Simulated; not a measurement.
# Ge8Ru2Li2, PBE: a self-consistent calculation at fixed positions

Program: an electronic-structure code (development build), plane waves with its own PAW datasets. The cell is a known structure type with other elements put in, then strained and with its atoms displaced. It was generated, and needn't be a real material.

## Input

Lengths are in Å, energies in eV and positions fractional. Keys for the starting density, mixing and convergence are left out.

```yaml
crystal:
  lattice:
    - [-0.013595, 5.875059, -0.048982]
    - [5.747974, -0.013595, 0.071468]
    - [2.806952, 2.972017, -4.805711]
  atoms:
    - { symbol: Ge, position: [0.676025, 0.528545, 0.294752] }
    - { symbol: Ge, position: [0.531742, 0.035603, 0.281519] }
    - { symbol: Ge, position: [0.035309, 0.246178, 0.253776] }
    - { symbol: Ge, position: [0.212971, 0.718124, 0.259588] }
    - { symbol: Ge, position: [0.80588, 0.310527, 0.720648] }
    - { symbol: Ge, position: [0.983724, 0.819101, 0.726591] }
    - { symbol: Ge, position: [0.485384, 0.013151, 0.722821] }
    - { symbol: Ge, position: [0.297243, 0.453025, 0.735145] }
    - { symbol: Ru, position: [0.258081, 0.22878, 0.472422] }
    - { symbol: Ru, position: [0.768027, 0.776362, 0.468835] }
    - { symbol: Li, position: [0.996621, 0.008729, 0.994592] }
    - { symbol: Li, position: [0.50281, 0.48481, 0.007412] }
kpoints:
  mp_grid: { grid: [4, 4, 4], shift: [0.5, 0.5, 0.5] }
magnetization:
  spin_polarized: false
scf:
  occupations: { method: fermi_dirac }
  lower_state_search: "off"
hamiltonian:
  pseudopotentials: { kind: paw }
  xc: pbe
basis:
  ecutwfc: 420
```

## Result

- Free energy: -46524.3859 eV per cell, -3877.0322 eV per atom (its zero depends on the PAW datasets)
- Energy extrapolated to zero smearing: -46524.3280 eV per cell
- Valence electrons: 150
- k-points at the start of the run: 32
- Spin: not polarised

Electrons near each atom are the smooth valence density's integral over a sphere (radii in Å: Ge 1.40, Ru 1.40, Li 1.40). The spheres may overlap, only waves up to 11 Å⁻¹ are summed, and the values aren't ionic charges.

| Atom | Electrons |
|---|---|
| Ge 1 | 13.45 |
| Ge 2 | 13.67 |
| Ge 3 | 13.43 |
| Ge 4 | 13.22 |
| Ge 5 | 13.25 |
| Ge 6 | 13.31 |
| Ge 7 | 13.31 |
| Ge 8 | 13.23 |
| Ru 9 | 16.27 |
| Ru 10 | 15.84 |
| Li 11 | 3.84 |
| Li 12 | 3.79 |

Long-wave Fourier components of the smooth valence density, as its integral over the cell times exp(-iG·r), in electrons:

| h k l | d, Å | Re | Im |
|---|---|---|---|
| 1 0 1 | 5.053 | 1.25 | -0.61 |
| 0 1 0 | 4.990 | 2.85 | -5.89 |
| 1 0 0 | 4.978 | -1.22 | -1.25 |
| 0 1 1 | 4.882 | 0.41 | 2.53 |
| 0 0 1 | 4.815 | -34.4 | -4.70 |
| 1 -1 0 | 4.117 | 5.33 | -3.03 |
| 1 1 1 | 4.099 | 2.44 | 2.83 |
| 1 -1 1 | 3.176 | -9.52 | 3.01 |
| 1 1 0 | 3.131 | -14.4 | 3.57 |
| 1 1 2 | 3.112 | -11.3 | -9.20 |
| 1 -1 -1 | 3.084 | -15.9 | 5.17 |
| 2 0 1 | 2.937 | -12.1 | 1.59 |
| 0 2 1 | 2.873 | -10.5 | 7.91 |
| 1 0 2 | 2.837 | -2.00 | -2.14 |

This state isn't known to be the ground state.
